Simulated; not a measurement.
# TeSc, a composed functional: a self-consistent calculation at fixed positions

Program: an electronic-structure code (development build), plane waves with its own PAW datasets. The cell is a known structure type with other elements put in, at an estimated volume, with no exact symmetry. It was generated, and needn't be a real material.

## Input

Lengths are in Å, energies in eV and positions fractional. Keys for the starting density, mixing and convergence are left out.

```yaml
crystal:
  lattice:
    - [-0.03481945, 2.81999653, 2.84218928]
    - [2.87175468, 0.02299632, 2.78437351]
    - [2.87254309, 2.76296917, 0.02220791]
  atoms:
    - { symbol: Te, position: [0.467368, 0.509966, 0.534279] }
    - { symbol: Sc, position: [0.979377, 0.110624, 0.972054] }
kpoints:
  mp_grid: { grid: [5, 6, 6], shift: [0.0, 0.5, 0.5] }
magnetization:
  spin_polarized: false
scf:
  occupations: { method: cold, width: 0.0289 }
  lower_state_search: "off"
hamiltonian:
  pseudopotentials: { kind: paw }
  xc:
    exchange: { pbe: { weight: 1.0, kappa: 0.452, mu: 0.251 } }
    correlation: { pbe: { weight: 1.0, beta: 0.0332 } }
basis:
  ecutwfc: 420
```

## Result

- Free energy: -9154.9819 eV per cell, -4577.4910 eV per atom (its zero depends on the PAW datasets)
- Energy extrapolated to zero smearing: -9154.9818 eV per cell
- Valence electrons: 27
- k-points at the start of the run: 90
- Spin: not polarised

Electrons near each atom are the smooth valence density's integral over a sphere (radii in Å: Te 1.40, Sc 1.40). The spheres may overlap, only waves up to 11 Å⁻¹ are summed, and the values aren't ionic charges.

| Atom | Electrons |
|---|---|
| Te 1 | 14.49 |
| Sc 2 | 9.85 |

Long-wave Fourier components of the smooth valence density, as its integral over the cell times exp(-iG·r), in electrons:

| h k l | d, Å | Re | Im |
|---|---|---|---|
| 1 0 0 | 3.317 | -3.22 | -1.21 |
| 1 1 1 | 3.264 | -3.82 | -1.88 |
| 0 0 1 | 3.228 | -3.17 | 3.36 |
| 0 1 0 | 3.227 | -4.86 | -3.76 |
| 0 1 1 | 2.889 | 14.1 | -5.59 |
| 1 1 0 | 2.801 | 13.8 | -1.98 |
| 1 0 1 | 2.779 | 14.4 | 1.71 |
| 1 0 -1 | 2.024 | 9.70 | 2.30 |
| 1 -1 0 | 2.015 | 8.66 | 4.65 |
| 2 1 1 | 2.002 | 9.85 | -0.26 |
| 1 2 1 | 1.999 | 7.85 | -4.44 |
| 1 1 2 | 1.991 | 9.70 | -2.57 |
| 0 1 -1 | 1.945 | 8.22 | -2.13 |
| 1 -1 -1 | 1.748 | -1.65 | -0.27 |

This state isn't known to be the ground state.
